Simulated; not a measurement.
# Pb4I4F4, r2SCAN: a self-consistent calculation at fixed positions

Program: an electronic-structure code (development build), plane waves with its own PAW datasets. The cell is strained, with displaced atoms. It was generated, and needn't be a real material.

## Input

Lengths are in Å, energies in eV and positions fractional. Keys for the starting density, mixing and convergence are left out.

```yaml
crystal:
  lattice:
    - [8.876688, 0.088688, -0.038006]
    - [0.044344, 4.293894, -0.000698]
    - [4.39888, 0.042894, 8.911936]
  atoms:
    - { symbol: Pb, position: [0.073728, 0.302702, 0.15016] }
    - { symbol: Pb, position: [0.525623, 0.246589, 0.16163] }
    - { symbol: Pb, position: [0.463076, 0.73716, 0.824887] }
    - { symbol: Pb, position: [0.971067, 0.769741, 0.821543] }
    - { symbol: I, position: [0.286569, 0.304375, 0.680928] }
    - { symbol: I, position: [0.775634, 0.280447, 0.652541] }
    - { symbol: I, position: [0.206027, 0.765472, 0.322561] }
    - { symbol: I, position: [0.658715, 0.797035, 0.363653] }
    - { symbol: F, position: [0.353961, 0.217367, 0.982557] }
    - { symbol: F, position: [0.904701, 0.201962, 0.009968] }
    - { symbol: F, position: [0.09266, 0.777923, 0.004201] }
    - { symbol: F, position: [0.616087, 0.788369, 0.001026] }
kpoints:
  mp_grid: { grid: [3, 4, 2], shift: [0.0, 0.5, 0.0] }
magnetization:
  spin_polarized: false
scf:
  occupations: { method: fermi_dirac }
  lower_state_search: "off"
hamiltonian:
  pseudopotentials: { kind: paw }
  xc: r2scan
basis:
  ecutwfc: 500
```

## Result

- Free energy: -81041.7717 eV per cell, -6753.4810 eV per atom (its zero depends on the PAW datasets)
- Energy extrapolated to zero smearing: -81041.7717 eV per cell
- Valence electrons: 152
- k-points at the start of the run: 12
- Spin: not polarised

Electrons near each atom are the smooth valence density's integral over a sphere (radii in Å: Pb 1.40, I 1.40, F 0.96). The spheres may overlap, only waves up to 11 Å⁻¹ are summed, and the values aren't ionic charges.

| Atom | Electrons |
|---|---|
| Pb 1 | 11.75 |
| Pb 2 | 11.70 |
| Pb 3 | 11.73 |
| Pb 4 | 11.69 |
| I 5 | 15.12 |
| I 6 | 15.09 |
| I 7 | 15.12 |
| I 8 | 15.08 |
| F 9 | 6.71 |
| F 10 | 6.67 |
| F 11 | 6.69 |
| F 12 | 6.68 |

Long-wave Fourier components of the smooth valence density, as its integral over the cell times exp(-iG·r), in electrons:

| h k l | d, Å | Re | Im |
|---|---|---|---|
| 0 0 1 | 8.931 | 19.5 | 2.85 |
| 1 0 0 | 7.976 | -4.20 | -6.50 |
| 1 0 1 | 7.921 | 1.95 | -5.59 |
| 1 0 -1 | 4.964 | 8.58 | -8.58 |
| 1 0 2 | 4.925 | 3.88 | 5.08 |
| 0 0 2 | 4.465 | -17.5 | -1.32 |
| 2 0 1 | 4.438 | 0.31 | -0.61 |
| 0 1 0 | 4.293 | 1.45 | 0.95 |
| 2 0 0 | 3.988 | -3.31 | -11.4 |
| 2 0 2 | 3.960 | 13.8 | 5.23 |
| 0 1 -1 | 3.870 | -5.05 | 3.87 |
| 0 1 1 | 3.869 | 13.7 | -9.73 |
| 1 1 0 | 3.810 | -3.04 | 4.03 |
| 1 1 1 | 3.803 | -4.97 | 5.02 |

This state isn't known to be the ground state.
